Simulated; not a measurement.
# Sb4O8, a composed functional: a self-consistent calculation at fixed positions

Program: an electronic-structure code (development build), plane waves with its own PAW datasets. The cell is a slab in vacuum. It was generated, and needn't be a real material.

## Input

Lengths are in Å, energies in eV and positions fractional. Keys for the starting density, mixing and convergence are left out.

```yaml
crystal:
  lattice:
    - [5.146511, 0.0, 0.0]
    - [-1.348666, 6.1965, 0.0]
    - [0.0, 0.0, 20.6704496]
  atoms:
    - { symbol: Sb, position: [0.97705, 0.378795, 0.49162617] }
    - { symbol: Sb, position: [0.442702, 0.233082, 0.58878495] }
    - { symbol: Sb, position: [0.227495, 0.938991, 0.44798618] }
    - { symbol: Sb, position: [0.706602, 0.804459, 0.53357369] }
    - { symbol: O, position: [0.660515, 0.335852, 0.43065305] }
    - { symbol: O, position: [0.769993, 0.384702, 0.56049017] }
    - { symbol: O, position: [0.280351, 0.418654, 0.54130086] }
    - { symbol: O, position: [0.156069, 0.361968, 0.41121505] }
    - { symbol: O, position: [0.951302, 0.054327, 0.49287739] }
    - { symbol: O, position: [0.519038, 0.75085, 0.45154339] }
    - { symbol: O, position: [0.019561, 0.685973, 0.48757236] }
    - { symbol: O, position: [0.428618, 0.022444, 0.52486425] }
kpoints:
  mp_grid: { grid: [4, 3, 1], shift: [0.0, 0.5, 0.0] }
magnetization:
  spin_polarized: false
scf:
  occupations: { method: cold, width: 0.0349 }
  lower_state_search: "off"
hamiltonian:
  pseudopotentials: { kind: paw }
  xc: { exchange: r2scan, correlation: pbesol }
efield:
  axis: 3
  dipole_correction: true
  amplitude: -0.08
basis:
  ecutwfc: 500
```

## Result

- Free energy: -30581.7788 eV per cell, -2548.4816 eV per atom (its zero depends on the PAW datasets)
- Energy extrapolated to zero smearing: -30581.7782 eV per cell
- Valence electrons: 108
- k-points at the start of the run: 7
- Spin: not polarised

Electrons near each atom are the smooth valence density's integral over a sphere (radii in Å: Sb 1.40, O 0.95). The spheres may overlap, only waves up to 11 Å⁻¹ are summed, and the values aren't ionic charges.

| Atom | Electrons |
|---|---|
| Sb 1 | 14.60 |
| Sb 2 | 13.97 |
| Sb 3 | 13.62 |
| Sb 4 | 13.37 |
| O 5 | 5.44 |
| O 6 | 6.03 |
| O 7 | 5.97 |
| O 8 | 5.50 |
| O 9 | 5.95 |
| O 10 | 5.72 |
| O 11 | 5.97 |
| O 12 | 5.99 |

Long-wave Fourier components of the smooth valence density, as its integral over the cell times exp(-iG·r), in electrons:

| h k l | d, Å | Re | Im |
|---|---|---|---|
| 0 0 1 | 20.670 | -101 | 1.72 |
| 0 0 2 | 10.335 | 81.9 | -2.43 |
| 0 0 3 | 6.890 | -56.4 | 1.79 |
| 0 1 0 | 6.197 | 1.03 | -12.2 |
| 0 1 1 | 5.936 | 3.72 | 8.99 |
| 0 1 -1 | 5.936 | -6.37 | 9.94 |
| 0 1 2 | 5.314 | -6.31 | -1.04 |
| 0 1 -2 | 5.314 | 10.5 | -3.73 |
| 0 0 4 | 5.168 | 30.8 | -0.31 |
| 1 0 0 | 5.029 | -1.10 | -3.31 |
| 1 0 1 | 4.886 | -4.90 | -5.48 |
| 1 0 -1 | 4.886 | 3.59 | 9.97 |
| 0 1 3 | 4.607 | 6.17 | -8.81 |
| 0 1 -3 | 4.607 | -12.3 | -3.40 |

This state isn't known to be the ground state.
